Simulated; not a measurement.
# Cr2Fe2O4, PBE +U: a self-consistent calculation at fixed positions

Program: an electronic-structure code (development build), plane waves with its own PAW datasets. The cell is a known structure type with other elements put in, at an estimated volume. It was generated, and needn't be a real material.

## Input

Lengths are in Å, energies in eV and positions fractional. Keys for the starting density, mixing and convergence are left out.

```yaml
crystal:
  lattice:
    - [5.9743593, 0.0, 0.0]
    - [0.0, 1.56901115, -2.59809436]
    - [-4.43245286, -5.87111174, 0.0]
  atoms:
    - { symbol: Cr, position: [0.0, 0.0, 0.0] }
    - { symbol: Cr, position: [0.5, 0.0, 0.5] }
    - { symbol: Fe, position: [0.0, 0.5, 0.5] }
    - { symbol: Fe, position: [0.5, 0.5, 0.0] }
    - { symbol: O, position: [0.2222, 0.8889, 0.8889] }
    - { symbol: O, position: [0.7222, 0.8889, 0.3889] }
    - { symbol: O, position: [0.2778, 0.1111, 0.6111] }
    - { symbol: O, position: [0.7778, 0.1111, 0.1111] }
kpoints:
  mp_grid: { grid: [4, 7, 4], shift: [0.0, 0.0, 0.5] }
magnetization:
  spin_polarized: true
scf:
  occupations: { method: fermi_dirac, width: 0.1488 }
hamiltonian:
  pseudopotentials: { kind: paw }
  xc: pbe
  hubbard:
    projectors: all-electron-ortho-atomic
    sites: [{ species: Fe, l: d, u_eff: 5.23 }]
basis:
  ecutwfc: 420
```

## Result

- Free energy: -17979.7080 eV per cell, -2247.4635 eV per atom (its zero depends on the PAW datasets)
- Energy extrapolated to zero smearing: -17979.5761 eV per cell
- Valence electrons: 84
- k-points at the start of the run: 56 (the crystal's symmetry wasn't imposed)
- Spin: collinear
- Total spin moment of the cell: about 8.3 μB

Electrons near each atom are the smooth valence density's integral over a sphere (radii in Å: Cr 1.40, Fe 1.40, O 0.95). The spheres may overlap, only waves up to 11 Å⁻¹ are summed, and the values aren't ionic charges. The spin moments are the program's own, from other spheres that don't overlap.

| Atom | Electrons | Spin moment, μB |
|---|---|---|
| Cr 1 | 13.50 | 2.49 |
| Cr 2 | 13.52 | -2.54 |
| Fe 3 | 15.98 | 3.88 |
| Fe 4 | 16.18 | 3.23 |
| O 5 | 5.79 | 0.04 |
| O 6 | 5.81 | 0.18 |
| O 7 | 5.81 | 0.18 |
| O 8 | 5.79 | 0.04 |

Long-wave Fourier components of the smooth valence density, as its integral over the cell times exp(-iG·r), in electrons:

| h k l | d, Å | Re | Im |
|---|---|---|---|
| 1 0 -1 | 5.712 | -15.0 | 0.00 |
| 0 0 1 | 5.026 | 0.13 | 0.00 |
| 1 0 0 | 4.481 | -0.17 | 0.00 |
| 1 0 -2 | 3.321 | -0.17 | 0.00 |
| 0 1 -1 | 3.035 | -0.25 | 0.00 |
| 2 0 -1 | 2.871 | 0.09 | 0.00 |
| 2 0 -2 | 2.856 | 31.2 | 0.00 |
| 1 -1 0 | 2.680 | 0.15 | 0.00 |
| 1 1 -2 | 2.680 | 0.15 | 0.00 |
| 0 1 0 | 2.598 | 8.64 | 0.00 |
| 1 0 1 | 2.598 | 8.54 | 0.00 |
| 0 1 -2 | 2.598 | 8.64 | 0.00 |
| 1 1 -1 | 2.513 | 39.4 | 0.00 |
| 0 0 2 | 2.513 | 39.4 | 0.00 |

This state isn't known to be the ground state.
